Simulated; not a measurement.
# Bi2O4Br2Sr2, a composed functional: a self-consistent calculation at fixed positions

Program: an electronic-structure code (development build), plane waves with its own PAW datasets. The cell is a known structure type with other elements put in, at an estimated volume, with no exact symmetry. It was generated, and needn't be a real material.

## Input

Lengths are in Å, energies in eV and positions fractional. Keys for the starting density, mixing and convergence are left out.

```yaml
crystal:
  lattice:
    - [5.84414359, -0.0186384, 0.05255193]
    - [2.94279266, -6.34245681, -0.19672157]
    - [-0.05144422, -0.19634832, -5.76322169]
  atoms:
    - { symbol: Bi, position: [0.086299, 0.830201, 0.757115] }
    - { symbol: Bi, position: [0.915691, 0.164748, 0.23341] }
    - { symbol: O, position: [0.244136, 0.007054, 0.993338] }
    - { symbol: O, position: [0.75215, 0.998983, 0.494284] }
    - { symbol: O, position: [0.756002, 0.005447, 0.005407] }
    - { symbol: O, position: [0.246298, 0.989837, 0.500813] }
    - { symbol: Br, position: [0.740966, 0.520043, 0.752057] }
    - { symbol: Br, position: [0.252441, 0.483552, 0.24663] }
    - { symbol: Sr, position: [0.389386, 0.219699, 0.765233] }
    - { symbol: Sr, position: [0.600519, 0.794669, 0.262151] }
kpoints:
  mp_grid: { grid: [4, 3, 3], shift: [0.0, 0.5, 0.0] }
magnetization:
  spin_polarized: false
scf:
  occupations: { method: methfessel_paxton, width: 0.2997 }
  lower_state_search: "off"
hamiltonian:
  pseudopotentials: { kind: paw }
  xc: { exchange: { b88: 0.1, slater: 0.9 }, correlation: pbe }
basis:
  ecutwfc: 420
```

## Result

- Free energy: -38443.3440 eV per cell, -3844.3344 eV per atom (its zero depends on the PAW datasets)
- Energy extrapolated to zero smearing: -38443.3440 eV per cell
- Valence electrons: 88
- k-points at the start of the run: 19
- Spin: not polarised

Electrons near each atom are the smooth valence density's integral over a sphere (radii in Å: Bi 1.40, O 0.95, Br 1.40, Sr 1.40). The spheres may overlap, only waves up to 11 Å⁻¹ are summed, and the values aren't ionic charges.

| Atom | Electrons |
|---|---|
| Bi 1 | 12.67 |
| Bi 2 | 12.71 |
| O 3 | 5.57 |
| O 4 | 5.54 |
| O 5 | 5.58 |
| O 6 | 5.55 |
| Br 7 | 6.01 |
| Br 8 | 6.00 |
| Sr 9 | 8.09 |
| Sr 10 | 8.11 |

Long-wave Fourier components of the smooth valence density, as the integral over the cell of the density times exp(-iG·r), in electrons:

| h k l | d, Å | Re | Im |
|---|---|---|---|
| 0 1 0 | 6.322 | 27.6 | 0.11 |
| 0 0 1 | 5.752 | 2.11 | -0.11 |
| 1 1 0 | 5.319 | 8.77 | 0.34 |
| 1 0 0 | 5.289 | 8.64 | -0.48 |
| 0 1 1 | 4.409 | -6.07 | -3.39 |
| 0 1 -1 | 4.115 | 7.00 | -1.42 |
| 1 0 -1 | 3.985 | -8.30 | -0.45 |
| 1 1 1 | 3.930 | -7.19 | 0.50 |
| 1 1 -1 | 3.881 | 9.20 | 0.26 |
| 1 0 1 | 3.808 | 10.9 | -0.35 |
| 1 2 0 | 3.430 | 6.77 | -0.26 |
| 1 -1 0 | 3.406 | 5.29 | 0.42 |
| 0 2 0 | 3.161 | 7.25 | 0.32 |
| 1 -1 -1 | 3.021 | -29.9 | -0.72 |

This state isn't known to be the ground state.
